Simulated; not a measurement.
# Se6Ho3Rb3, PBE: a self-consistent calculation at fixed positions

Program: an electronic-structure code (development build), plane waves with its own PAW datasets. The cell is a slab in vacuum. It was generated, and needn't be a real material.

## Input

Lengths are in Å, energies in eV and positions fractional. Keys for the starting density, mixing and convergence are left out.

```yaml
crystal:
  lattice:
    - [3.963491, 0.0, 0.0]
    - [1.915882, 3.53097, 0.0]
    - [0.0, 0.0, 30.317665]
  atoms:
    - { symbol: Se, position: [0.114173, 0.163916, 0.075769] }
    - { symbol: Se, position: [0.751146, 0.862, 0.331518] }
    - { symbol: Se, position: [0.415712, 0.559921, 0.583497] }
    - { symbol: Se, position: [0.441204, 0.494693, 0.228776] }
    - { symbol: Se, position: [0.06068, 0.238598, 0.484207] }
    - { symbol: Se, position: [0.728768, 0.947818, 0.739152] }
    - { symbol: Ho, position: [0.448983, 0.4652, 0.027387] }
    - { symbol: Ho, position: [0.089436, 0.215594, 0.275943] }
    - { symbol: Ho, position: [0.723108, 0.942741, 0.531219] }
    - { symbol: Rb, position: [0.77547, 0.841002, 0.153329] }
    - { symbol: Rb, position: [0.401442, 0.575807, 0.405408] }
    - { symbol: Rb, position: [0.031358, 0.283052, 0.65738] }
kpoints:
  mp_grid: { grid: [5, 5, 1], shift: [0.0, 0.5, 0.0] }
magnetization:
  spin_polarized: false
scf:
  occupations: { method: fermi_dirac }
  lower_state_search: "off"
hamiltonian:
  pseudopotentials: { kind: paw }
  xc: pbe
basis:
  ecutwfc: 420
```

## Result

- Free energy: -76580.9680 eV per cell, -6381.7473 eV per atom (its zero depends on the PAW datasets)
- Energy extrapolated to zero smearing: -76579.9036 eV per cell
- Valence electrons: 186
- k-points at the start of the run: 13
- Spin: not polarised

Electrons near each atom are the smooth valence density's integral over a sphere (radii in Å: Se 1.40, Ho 1.40, Rb 1.40). The spheres may overlap, only waves up to 11 Å⁻¹ are summed, and the values aren't ionic charges.

| Atom | Electrons |
|---|---|
| Se 1 | 15.20 |
| Se 2 | 15.09 |
| Se 3 | 15.13 |
| Se 4 | 15.23 |
| Se 5 | 15.20 |
| Se 6 | 14.59 |
| Ho 7 | 19.03 |
| Ho 8 | 19.02 |
| Ho 9 | 19.05 |
| Rb 10 | 7.52 |
| Rb 11 | 7.52 |
| Rb 12 | 7.52 |

Long-wave Fourier components of the smooth valence density, as its integral over the cell times exp(-iG·r), in electrons:

| h k l | d, Å | Re | Im |
|---|---|---|---|
| 0 0 1 | 30.318 | -32.8 | -39.6 |
| 0 0 2 | 15.159 | 8.94 | -32.4 |
| 0 0 3 | 10.106 | 11.9 | 5.42 |
| 0 0 4 | 7.579 | 48.8 | -44.7 |
| 0 0 5 | 6.064 | -19.9 | -7.87 |
| 0 0 6 | 5.053 | -12.4 | -24.6 |
| 0 0 7 | 4.331 | -0.90 | -14.9 |
| 0 0 8 | 3.790 | 9.71 | -6.64 |
| 0 1 0 | 3.531 | 2.70 | -16.3 |
| 0 1 1 | 3.507 | -26.1 | 0.73 |
| 0 1 -1 | 3.507 | -3.14 | -18.0 |
| 1 0 0 | 3.484 | -5.30 | 4.10 |
| 1 0 1 | 3.461 | -22.6 | -22.2 |
| 1 0 -1 | 3.461 | 6.94 | -10.8 |

This state isn't known to be the ground state.
